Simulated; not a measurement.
# Ru2Si2La, PBE: a self-consistent calculation at fixed positions

Program: an electronic-structure code (development build), plane waves with its own PAW datasets. The cell is a known structure type with other elements put in, then strained and with its atoms displaced. It was generated, and needn't be a real material.

## Input

Lengths are in Å, energies in eV and positions fractional. Keys for the starting density, mixing and convergence are left out.

```yaml
crystal:
  lattice:
    - [0.034027, 4.261054, -0.03957]
    - [4.32852, 0.034027, 0.028762]
    - [2.14682, 2.19494, -4.927591]
  atoms:
    - { symbol: Ru, position: [0.793198, 0.240769, 0.494576] }
    - { symbol: Ru, position: [0.219482, 0.728076, 0.504424] }
    - { symbol: Si, position: [0.394875, 0.333745, 0.238642] }
    - { symbol: Si, position: [0.627163, 0.62018, 0.76019] }
    - { symbol: La, position: [0.040907, 0.013621, 0.997385] }
kpoints:
  mp_grid: { grid: [5, 5, 4], shift: [0.0, 0.5, 0.0] }
magnetization:
  spin_polarized: false
scf:
  occupations: { method: methfessel_paxton, width: 0.0858 }
  lower_state_search: "off"
hamiltonian:
  pseudopotentials: { kind: paw }
  xc: pbe
basis:
  ecutwfc: 420
```

## Result

- Free energy: -19282.4536 eV per cell, -3856.4907 eV per atom (its zero depends on the PAW datasets)
- Energy extrapolated to zero smearing: -19282.4531 eV per cell
- Valence electrons: 51
- k-points at the start of the run: 51
- Spin: not polarised

Electrons near each atom are the smooth valence density's integral over a sphere (radii in Å: Ru 1.40, Si 1.40, La 1.40). The spheres may overlap, only waves up to 11 Å⁻¹ are summed, and the values aren't ionic charges.

| Atom | Electrons |
|---|---|
| Ru 1 | 15.24 |
| Ru 2 | 15.26 |
| Si 3 | 3.76 |
| Si 4 | 3.76 |
| La 5 | 8.25 |

Long-wave Fourier components of the smooth valence density, as its integral over the cell times exp(-iG·r), in electrons:

| h k l | d, Å | Re | Im |
|---|---|---|---|
| 0 0 1 | 4.921 | -18.7 | 0.04 |
| 0 1 0 | 3.982 | 2.58 | -0.97 |
| 0 1 1 | 3.942 | 2.91 | -0.88 |
| 1 0 1 | 3.937 | -1.78 | -1.06 |
| 1 0 0 | 3.883 | 8.22 | -1.50 |
| 1 1 1 | 3.061 | -12.9 | -2.32 |
| 1 -1 0 | 3.012 | -12.8 | 1.45 |
| 0 1 -1 | 2.632 | 5.30 | -0.05 |
| 1 0 2 | 2.624 | 6.72 | -0.83 |
| 1 1 2 | 2.603 | 19.4 | 0.17 |
| 0 1 2 | 2.597 | 4.03 | -0.02 |
| 1 -1 1 | 2.596 | 19.1 | -2.63 |
| 1 1 0 | 2.595 | 18.7 | -0.08 |
| 1 0 -1 | 2.576 | -0.69 | -0.67 |

This state isn't known to be the ground state.
